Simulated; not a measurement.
# Ag2Zn4Ga2S8, a composed functional: a self-consistent calculation at fixed positions

Program: an electronic-structure code (development build), plane waves with its own PAW datasets. The cell is a known structure type with other elements put in, then strained and with its atoms displaced. It was generated, and needn't be a real material.

## Input

Lengths are in Å, energies in eV and positions fractional. Keys for the starting density, mixing and convergence are left out.

```yaml
crystal:
  lattice:
    - [7.815607, -0.074238, 0.201123]
    - [-0.063292, 6.527677, 0.160623]
    - [0.163118, 0.152799, 6.280358]
  atoms:
    - { symbol: Ag, position: [0.032731, 0.336568, 0.541495] }
    - { symbol: Ag, position: [0.492624, 0.715367, 0.025024] }
    - { symbol: Zn, position: [0.256396, 0.811543, 0.524951] }
    - { symbol: Zn, position: [0.239159, 0.135867, 0.998779] }
    - { symbol: Zn, position: [0.730101, 0.859777, 0.508853] }
    - { symbol: Zn, position: [0.746809, 0.199931, 0.012163] }
    - { symbol: Ga, position: [0.531451, 0.33516, 0.501355] }
    - { symbol: Ga, position: [0.993595, 0.677036, 0.023227] }
    - { symbol: S, position: [0.249729, 0.159125, 0.422392] }
    - { symbol: S, position: [0.256502, 0.850606, 0.884517] }
    - { symbol: S, position: [0.738711, 0.166772, 0.393751] }
    - { symbol: S, position: [0.762504, 0.834188, 0.918134] }
    - { symbol: S, position: [0.982464, 0.675711, 0.393918] }
    - { symbol: S, position: [0.512468, 0.326548, 0.816046] }
    - { symbol: S, position: [0.519576, 0.624455, 0.438985] }
    - { symbol: S, position: [0.977765, 0.355598, 0.896435] }
kpoints:
  mp_grid: { grid: [3, 3, 3], shift: [0.0, 0.0, 0.0] }
magnetization:
  spin_polarized: false
scf:
  occupations: { method: fermi_dirac }
  lower_state_search: "off"
hamiltonian:
  pseudopotentials: { kind: paw }
  xc: { exchange: slater, correlation: lyp }
basis:
  ecutwfc: 420
```

## Result

- Free energy: -41838.8020 eV per cell, -2614.9251 eV per atom (its zero depends on the PAW datasets)
- Energy extrapolated to zero smearing: -41838.8015 eV per cell
- Valence electrons: 160
- k-points at the start of the run: 14
- Spin: not polarised

Electrons near each atom are the smooth valence density's integral over a sphere (radii in Å: Ag 1.40, Zn 1.40, Ga 1.40, S 1.32). The spheres may overlap, only waves up to 11 Å⁻¹ are summed, and the values aren't ionic charges.

| Atom | Electrons |
|---|---|
| Ag 1 | 18.43 |
| Ag 2 | 18.25 |
| Zn 3 | 11.35 |
| Zn 4 | 11.37 |
| Zn 5 | 11.54 |
| Zn 6 | 11.50 |
| Ga 7 | 13.36 |
| Ga 8 | 12.30 |
| S 9 | 5.43 |
| S 10 | 5.66 |
| S 11 | 5.61 |
| S 12 | 5.45 |
| S 13 | 5.35 |
| S 14 | 5.55 |
| S 15 | 5.69 |
| S 16 | 5.55 |

Long-wave Fourier components of the smooth valence density, as its integral over the cell times exp(-iG·r), in electrons:

| h k l | d, Å | Re | Im |
|---|---|---|---|
| 1 0 0 | 7.806 | -1.66 | 0.74 |
| 0 1 0 | 6.521 | -2.76 | 1.79 |
| 0 0 1 | 6.268 | -2.45 | 4.67 |
| 1 -1 0 | 5.057 | -7.06 | 7.92 |
| 1 0 1 | 5.018 | -0.70 | 3.95 |
| 1 1 0 | 4.953 | -1.35 | -12.1 |
| 1 0 -1 | 4.767 | -8.29 | -1.04 |
| 0 1 1 | 4.636 | 12.1 | 14.0 |
| 0 1 -1 | 4.411 | 0.55 | 15.6 |
| 1 1 1 | 4.028 | 5.36 | -9.13 |
| 1 -1 -1 | 3.945 | -1.03 | -2.04 |
| 1 -1 1 | 3.927 | -3.48 | -5.27 |
| 2 0 0 | 3.903 | 9.97 | -10.2 |
| 1 1 -1 | 3.759 | -0.91 | -6.62 |

This state isn't known to be the ground state.
